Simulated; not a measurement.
# NiN2C2S, a composed functional: a self-consistent calculation at fixed positions

Program: an electronic-structure code (development build), plane waves with its own PAW datasets. The cell is a crystal's, with a point defect. It was generated, and needn't be a real material.

## Input

Lengths are in Å, energies in eV and positions fractional. Keys for the starting density, mixing and convergence are left out.

```yaml
crystal:
  lattice:
    - [0.008402, 3.673624, -0.00062]
    - [5.277974, -1.824615, 0.013362]
    - [1.849549, 0.005312, -5.971129]
  atoms:
    - { symbol: Ni, position: [0.998224, 0.983497, 0.988821], spin: 2.0 }
    - { symbol: "N", position: [0.876642, 0.745761, 0.833837] }
    - { symbol: "N", position: [0.123197, 0.248428, 0.163279] }
    - { symbol: C, position: [0.770148, 0.519947, 0.812257] }
    - { symbol: C, position: [0.239252, 0.44826, 0.224648] }
    - { symbol: S, position: [0.37663, 0.732123, 0.263571] }
kpoints:
  mp_grid: { grid: [3, 2, 2], shift: [0, 0, 0] }
magnetization:
  spin_polarized: true
scf:
  occupations: { method: gaussian, width: 0.0901 }
hamiltonian:
  pseudopotentials: { kind: paw }
  xc:
    exchange: pbe
    correlation: pbe
    exx: [{ coeff: 0.371, omega: 1.196 }, { coeff: 0.032 }]
basis:
  ecutwfc: 420
```

## Result

The hybrid ran on the mesh above. Its free energy and density were then corrected to a 5×4×3 mesh, by adding the change that a PBE run showed between the two meshes.

- Free energy: -8006.0207 eV per cell, -1334.3368 eV per atom (its zero depends on the PAW datasets)
- Valence electrons: 42
- k-points at the start of the run: 8
- Spin: collinear
- Total spin moment of the cell: about 2.0 μB

Electrons near each atom are the smooth valence density's integral over a sphere (radii in Å: Ni 1.38, N 1.02, C 1.06, S 1.32). The spheres may overlap, only waves up to 11 Å⁻¹ are summed, and the values aren't ionic charges. The spin moments are the program's own, from other spheres that don't overlap.

| Atom | Electrons | Spin moment, μB |
|---|---|---|
| Ni 1 | 17.46 | 1.52 |
| N 2 | 5.31 | 0.01 |
| N 3 | 5.20 | 0.05 |
| C 4 | 4.16 | 0.01 |
| C 5 | 4.71 | -0.01 |
| S 6 | 5.73 | 0.05 |

Long-wave Fourier components of the smooth valence density, as its integral over the cell times exp(-iG·r), in electrons:

| h k l | d, Å | Re | Im |
|---|---|---|---|
| 0 0 1 | 5.976 | 22.4 | -3.69 |
| 0 1 0 | 5.050 | 8.92 | 5.52 |
| 0 1 1 | 4.575 | 9.09 | 2.52 |
| 1 0 0 | 3.457 | 17.8 | -1.92 |
| 1 -1 0 | 3.447 | 18.0 | 0.86 |
| 0 1 -1 | 3.397 | 17.1 | 0.06 |
| 1 0 1 | 3.132 | 5.93 | 3.76 |
| 1 -1 -1 | 3.124 | 5.35 | -3.90 |
| 0 0 2 | 2.988 | 3.95 | 2.97 |
| 0 1 2 | 2.984 | 10.2 | 0.06 |
| 1 0 -1 | 2.870 | 25.3 | -1.91 |
| 1 -1 1 | 2.865 | 25.4 | -0.17 |
| 0 2 1 | 2.617 | 11.0 | 5.63 |
| 0 2 0 | 2.525 | 7.47 | 2.77 |

This state isn't known to be the ground state.
